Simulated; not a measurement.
# LuIrNaBeH3, r2SCAN: a self-consistent calculation at fixed positions

Program: an electronic-structure code (development build), plane waves with its own PAW datasets. The cell is a stack of two films. It was generated, and needn't be a real material.

## Input

Lengths are in Å, energies in eV and positions fractional. Keys for the starting density, mixing and convergence are left out.

```yaml
crystal:
  lattice:
    - [3.417189, 0.085966, -0.011297]
    - [0.085966, 3.508084, -0.050738]
    - [-0.019533, -0.087728, 6.158096]
  atoms:
    - { symbol: Lu, position: [0.235569, 0.202205, 0.210461] }
    - { symbol: Ir, position: [0.709785, 0.711216, 0.228689] }
    - { symbol: Na, position: [0.839324, 0.466684, 0.609415] }
    - { symbol: Be, position: [0.255809, 0.972478, 0.853305] }
    - { symbol: H, position: [0.343203, 0.993672, 0.607005] }
    - { symbol: H, position: [0.801326, 0.047706, 0.854424] }
    - { symbol: H, position: [0.281452, 0.4542, 0.868738] }
kpoints:
  mp_grid: { grid: [5, 5, 3], shift: [0.5, 0.5, 0.5] }
magnetization:
  spin_polarized: true
scf:
  occupations: { method: methfessel_paxton, width: 0.0336 }
hamiltonian:
  pseudopotentials: { kind: paw }
  xc: r2scan
basis:
  ecutwfc: 500
```

## Result

- Free energy: -28319.0046 eV per cell, -4045.5721 eV per atom (its zero depends on the PAW datasets)
- Energy extrapolated to zero smearing: -28319.0045 eV per cell
- Valence electrons: 56
- k-points at the start of the run: 38
- Spin: collinear, with every site's spin moment under 0.01 μB

Electrons near each atom are the smooth valence density's integral over a sphere (radii in Å: Lu 1.40, Ir 1.40, Na 1.40, Be 1.31, H 0.66). The spheres may overlap, only waves up to 11 Å⁻¹ are summed, and the values aren't ionic charges.

| Atom | Electrons |
|---|---|
| Lu 1 | 23.80 |
| Ir 2 | 16.60 |
| Na 3 | 8.55 |
| Be 4 | 2.12 |
| H 5 | 0.67 |
| H 6 | 0.66 |
| H 7 | 0.67 |

Long-wave Fourier components of the smooth valence density, as its integral over the cell times exp(-iG·r), in electrons:

| h k l | d, Å | Re | Im |
|---|---|---|---|
| 0 0 1 | 6.156 | 2.54 | -28.3 |
| 0 1 0 | 3.504 | -2.61 | -8.42 |
| 1 0 0 | 3.414 | 2.21 | -2.88 |
| 0 1 -1 | 3.083 | 10.8 | 3.69 |
| 0 0 2 | 3.078 | -24.4 | -16.5 |
| 0 1 1 | 3.009 | 0.54 | -7.69 |
| 1 0 -1 | 2.993 | 7.43 | -10.3 |
| 1 0 1 | 2.979 | -12.0 | -4.09 |
| 1 1 0 | 2.508 | -23.4 | -15.2 |
| 1 -1 0 | 2.387 | 17.9 | -6.87 |
| 0 1 -2 | 2.346 | 2.32 | 1.54 |
| 1 1 -1 | 2.343 | 3.45 | -14.8 |
| 1 1 1 | 2.303 | -7.74 | 21.3 |
| 1 0 -2 | 2.292 | 1.55 | 9.44 |

This state isn't known to be the ground state.
